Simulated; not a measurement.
# O6Ti2Ca2, a composed functional: a self-consistent calculation at fixed positions

Program: an electronic-structure code (development build), plane waves with its own PAW datasets. The cell is a known structure type with other elements put in, at an estimated volume. It was generated, and needn't be a real material.

## Input

Lengths are in Å, energies in eV and positions fractional. Keys for the starting density, mixing and convergence are left out.

```yaml
crystal:
  lattice:
    - [2.73092329, 4.73009581, 0.0]
    - [-2.73092329, 4.73009581, 0.0]
    - [-2.73092329, 1.57669555, 4.6052818]
  atoms:
    - { symbol: O, position: [0.665, 0.085, 0.75] }
    - { symbol: O, position: [0.25, 0.915, 0.75] }
    - { symbol: O, position: [0.835, 0.5, 0.75] }
    - { symbol: O, position: [0.75, 0.085, 0.25] }
    - { symbol: O, position: [0.335, 0.915, 0.25] }
    - { symbol: O, position: [0.165, 0.5, 0.25] }
    - { symbol: Ti, position: [0.0, 0.0, 0.0] }
    - { symbol: Ti, position: [0.5, 0.0, 0.5] }
    - { symbol: Ca, position: [0.25, 0.5, 0.75] }
    - { symbol: Ca, position: [0.75, 0.5, 0.25] }
kpoints:
  mp_grid: { grid: [4, 5, 4], shift: [0.0, 0.0, 0.5] }
magnetization:
  spin_polarized: false
scf:
  occupations: { method: fermi_dirac, width: 0.0587 }
  lower_state_search: "off"
hamiltonian:
  pseudopotentials: { kind: paw }
  xc: { exchange: { rpbe: 0.55, pbe: 0.45 }, correlation: lyp }
basis:
  ecutwfc: 420
```

## Result

- Free energy: -12078.2769 eV per cell, -1207.8277 eV per atom (its zero depends on the PAW datasets)
- Energy extrapolated to zero smearing: -12078.2769 eV per cell
- Valence electrons: 80
- k-points at the start of the run: 40
- Spin: not polarised

Electrons near each atom are the smooth valence density's integral over a sphere (radii in Å: O 0.95, Ti 1.40, Ca 1.40). The spheres may overlap, only waves up to 11 Å⁻¹ are summed, and the values aren't ionic charges.

| Atom | Electrons |
|---|---|
| O 1 | 5.73 |
| O 2 | 5.73 |
| O 3 | 5.73 |
| O 4 | 5.73 |
| O 5 | 5.73 |
| O 6 | 5.73 |
| Ti 7 | 11.59 |
| Ti 8 | 11.59 |
| Ca 9 | 8.58 |
| Ca 10 | 8.58 |

Long-wave Fourier components of the smooth valence density, as its integral over the cell times exp(-iG·r), in electrons:

| h k l | d, Å | Re | Im |
|---|---|---|---|
| 0 1 0 | 3.903 | 10.8 | 0.00 |
| 1 0 -1 | 3.903 | 10.8 | 0.00 |
| 1 1 1 | 3.903 | 10.8 | 0.00 |
| 0 1 2 | 2.789 | 17.8 | 0.00 |
| 1 1 -1 | 2.789 | 17.8 | 0.00 |
| 1 0 1 | 2.789 | 17.8 | 0.00 |
| 1 2 1 | 2.731 | 13.0 | 0.00 |
| 1 -1 -1 | 2.731 | 13.0 | 0.00 |
| 2 1 0 | 2.731 | 13.0 | 0.00 |
| 1 2 0 | 2.349 | 14.1 | 0.00 |
| 1 2 2 | 2.349 | -14.1 | 0.00 |
| 1 -1 0 | 2.349 | -14.1 | 0.00 |
| 1 -1 -2 | 2.349 | 14.1 | 0.00 |
| 2 1 -1 | 2.349 | -14.1 | 0.00 |

This state isn't known to be the ground state.
